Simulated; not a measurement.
# Pd2Te2, r2SCAN: a self-consistent calculation at fixed positions

Program: an electronic-structure code (development build), plane waves with its own PAW datasets. The cell is a known structure type with other elements put in, then strained and with its atoms displaced. It was generated, and needn't be a real material.

## Input

Lengths are in Å, energies in eV and positions fractional. Keys for the starting density, mixing and convergence are left out.

```yaml
crystal:
  lattice:
    - [3.240361, -0.094418, 0.021893]
    - [-0.122459, 3.977602, 0.08759]
    - [0.048269, 0.148895, 6.936439]
  atoms:
    - { symbol: Pd, position: [0.207359, 0.755556, 0.445391] }
    - { symbol: Pd, position: [0.772435, 0.230981, 0.550252] }
    - { symbol: Te, position: [0.274351, 0.252297, 0.194118] }
    - { symbol: Te, position: [0.773257, 0.733151, 0.773573] }
kpoints:
  mp_grid: { grid: [6, 5, 3], shift: [0.5, 0.5, 0.0] }
magnetization:
  spin_polarized: false
scf:
  occupations: { method: fermi_dirac }
  lower_state_search: "off"
hamiltonian:
  pseudopotentials: { kind: paw }
  xc: r2scan
basis:
  ecutwfc: 500
```

## Result

- Free energy: -27961.4656 eV per cell, -6990.3664 eV per atom (its zero depends on the PAW datasets)
- Energy extrapolated to zero smearing: -27961.4243 eV per cell
- Valence electrons: 68
- k-points at the start of the run: 45
- Spin: not polarised

Electrons near each atom are the smooth valence density's integral over a sphere (radii in Å: Pd 1.40, Te 1.40). The spheres may overlap, only waves up to 11 Å⁻¹ are summed, and the values aren't ionic charges.

| Atom | Electrons |
|---|---|
| Pd 1 | 17.57 |
| Pd 2 | 17.62 |
| Te 3 | 14.06 |
| Te 4 | 14.18 |

Long-wave Fourier components of the smooth valence density, as its integral over the cell times exp(-iG·r), in electrons:

| h k l | d, Å | Re | Im |
|---|---|---|---|
| 0 0 1 | 6.931 | -24.2 | 0.28 |
| 0 1 0 | 3.970 | 0.79 | 0.02 |
| 0 1 1 | 3.512 | -14.0 | -2.67 |
| 0 0 2 | 3.465 | 2.36 | -3.17 |
| 0 1 -1 | 3.381 | 9.42 | -1.38 |
| 1 0 0 | 3.236 | 4.94 | 0.33 |
| 1 0 1 | 2.950 | -29.5 | -0.03 |
| 1 0 -1 | 2.914 | 19.9 | -4.22 |
| 0 1 2 | 2.670 | -18.5 | -2.54 |
| 1 -1 0 | 2.586 | -3.69 | -3.57 |
| 0 1 -2 | 2.555 | 22.0 | -1.12 |
| 1 1 0 | 2.437 | 3.77 | 3.59 |
| 1 -1 -1 | 2.435 | 21.9 | -0.70 |
| 1 -1 1 | 2.410 | 20.0 | 0.10 |

This state isn't known to be the ground state.
